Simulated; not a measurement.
# IrRb2Br6, PBE: a self-consistent calculation at fixed positions

Program: an electronic-structure code (development build), plane waves with its own PAW datasets. The cell is a known structure type with other elements put in, at an estimated volume. It was generated, and needn't be a real material.

## Input

Lengths are in Å, energies in eV and positions fractional. Keys for the starting density, mixing and convergence are left out.

```yaml
crystal:
  lattice:
    - [3.603409, 6.241287, 0.0]
    - [-3.603409, 6.241287, 0.0]
    - [0.0, 0.0, 5.785319]
  atoms:
    - { symbol: Ir, position: [0.0, 0.0, 0.5] }
    - { symbol: Rb, position: [0.6667, 0.6666, 0.20338] }
    - { symbol: Rb, position: [0.3333, 0.3334, 0.79662] }
    - { symbol: Br, position: [0.15652, 0.15648, 0.2798] }
    - { symbol: Br, position: [0.687, 0.15652, 0.2798] }
    - { symbol: Br, position: [0.15648, 0.687, 0.2798] }
    - { symbol: Br, position: [0.313, 0.84352, 0.7202] }
    - { symbol: Br, position: [0.84352, 0.84348, 0.7202] }
    - { symbol: Br, position: [0.84348, 0.313, 0.7202] }
kpoints:
  mp_grid: { grid: [3, 3, 3], shift: [0.0, 0.0, 0.0] }
magnetization:
  spin_polarized: false
scf:
  occupations: { method: fermi_dirac }
  lower_state_search: "off"
hamiltonian:
  pseudopotentials: { kind: paw }
  xc: pbe
basis:
  ecutwfc: 420
```

## Result

- Free energy: -35175.9835 eV per cell, -3908.4426 eV per atom (its zero depends on the PAW datasets)
- Energy extrapolated to zero smearing: -35175.8910 eV per cell
- Valence electrons: 77
- k-points at the start of the run: 10
- Spin: not polarised

Electrons near each atom are the smooth valence density's integral over a sphere (radii in Å: Ir 1.40, Rb 1.40, Br 1.40). The spheres may overlap, only waves up to 11 Å⁻¹ are summed, and the values aren't ionic charges.

| Atom | Electrons |
|---|---|
| Ir 1 | 16.56 |
| Rb 2 | 7.45 |
| Rb 3 | 7.45 |
| Br 4 | 6.25 |
| Br 5 | 6.25 |
| Br 6 | 6.25 |
| Br 7 | 6.25 |
| Br 8 | 6.25 |
| Br 9 | 6.25 |

Long-wave Fourier components of the smooth valence density, as its integral over the cell times exp(-iG·r), in electrons:

| h k l | d, Å | Re | Im |
|---|---|---|---|
| 0 1 0 | 6.241 | 15.9 | 0.00 |
| 1 0 0 | 6.241 | 15.9 | 0.00 |
| 1 1 0 | 6.241 | 15.9 | 0.00 |
| 0 0 1 | 5.785 | -16.6 | 0.00 |
| 0 1 1 | 4.243 | -12.3 | 0.00 |
| 0 1 -1 | 4.243 | -18.5 | 0.00 |
| 1 0 1 | 4.243 | -12.3 | 0.00 |
| 1 0 -1 | 4.243 | -18.5 | 0.00 |
| 1 1 1 | 4.243 | -18.5 | 0.00 |
| 1 1 -1 | 4.243 | -12.3 | 0.00 |
| 1 2 0 | 3.603 | 14.1 | 0.00 |
| 1 -1 0 | 3.603 | 14.1 | 0.00 |
| 2 1 0 | 3.603 | 14.1 | 0.00 |
| 0 2 0 | 3.121 | -3.14 | 0.00 |

This state isn't known to be the ground state.
